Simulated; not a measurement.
# C4B2N2, a composed functional: a self-consistent calculation at fixed positions

Program: an electronic-structure code (development build), plane waves with its own PAW datasets. The cell is strained, with displaced atoms. It was generated, and needn't be a real material.

## Input

Lengths are in Å, energies in eV and positions fractional. Keys for the starting density, mixing and convergence are left out.

```yaml
crystal:
  lattice:
    - [3.620915, 0.021609, -0.004234]
    - [0.021883, 3.633552, 0.017065]
    - [-0.004233, 0.016848, 3.578296]
  atoms:
    - { symbol: C, position: [0.499721, 0.248086, 0.247594] }
    - { symbol: C, position: [0.49784, 0.740486, 0.747291] }
    - { symbol: B, position: [0.011324, 0.731193, 0.2347] }
    - { symbol: B, position: [0.985703, 0.261608, 0.736697] }
    - { symbol: "N", position: [0.263705, 0.00296, 0.001386] }
    - { symbol: "N", position: [0.755093, 0.984187, 0.488067] }
    - { symbol: C, position: [0.742993, 0.498098, 0.024898] }
    - { symbol: C, position: [0.251886, 0.493105, 0.495106] }
kpoints:
  mp_grid: { grid: [5, 5, 5], shift: [0.5, 0.5, 0.5] }
magnetization:
  spin_polarized: false
scf:
  occupations: { method: fermi_dirac }
  lower_state_search: "off"
hamiltonian:
  pseudopotentials: { kind: paw }
  xc:
    exchange: { pbe: { weight: 1.0, kappa: 0.88, mu: 0.1338 } }
    correlation: lyp
basis:
  ecutwfc: 420
```

## Result

- Free energy: -2049.3856 eV per cell, -256.1732 eV per atom (its zero depends on the PAW datasets)
- Energy extrapolated to zero smearing: -2049.3856 eV per cell
- Valence electrons: 32
- k-points at the start of the run: 63
- Spin: not polarised

Electrons near each atom are the smooth valence density's integral over a sphere (radii in Å: C 1.06, B 1.15, N 1.02). The spheres may overlap, only waves up to 11 Å⁻¹ are summed, and the values aren't ionic charges.

| Atom | Electrons |
|---|---|
| C 1 | 4.62 |
| C 2 | 4.41 |
| B 3 | 4.43 |
| B 4 | 4.10 |
| N 5 | 5.39 |
| N 6 | 5.36 |
| C 7 | 4.76 |
| C 8 | 4.75 |

Long-wave Fourier components of the smooth valence density, as the integral over the cell of the density times exp(-iG·r), in electrons:

| h k l | d, Å | Re | Im |
|---|---|---|---|
| 0 1 0 | 3.633 | 1.25 | 0.14 |
| 1 0 0 | 3.621 | -2.03 | 0.00 |
| 0 0 1 | 3.578 | 0.00 | -0.84 |
| 1 1 0 | 2.580 | -0.42 | 0.03 |
| 0 1 1 | 2.562 | -1.36 | -0.09 |
| 1 -1 0 | 2.549 | 0.02 | -0.04 |
| 1 0 -1 | 2.548 | -0.69 | -1.61 |
| 1 0 1 | 2.542 | -0.10 | -1.62 |
| 0 1 -1 | 2.538 | 1.42 | -0.21 |
| 1 1 1 | 2.098 | 4.08 | -7.26 |
| 1 1 -1 | 2.088 | -3.94 | -7.51 |
| 1 -1 -1 | 2.084 | 3.53 | -7.69 |
| 1 -1 1 | 2.068 | -4.41 | -7.42 |
| 0 2 0 | 1.817 | 2.87 | 0.21 |

This state isn't known to be the ground state.
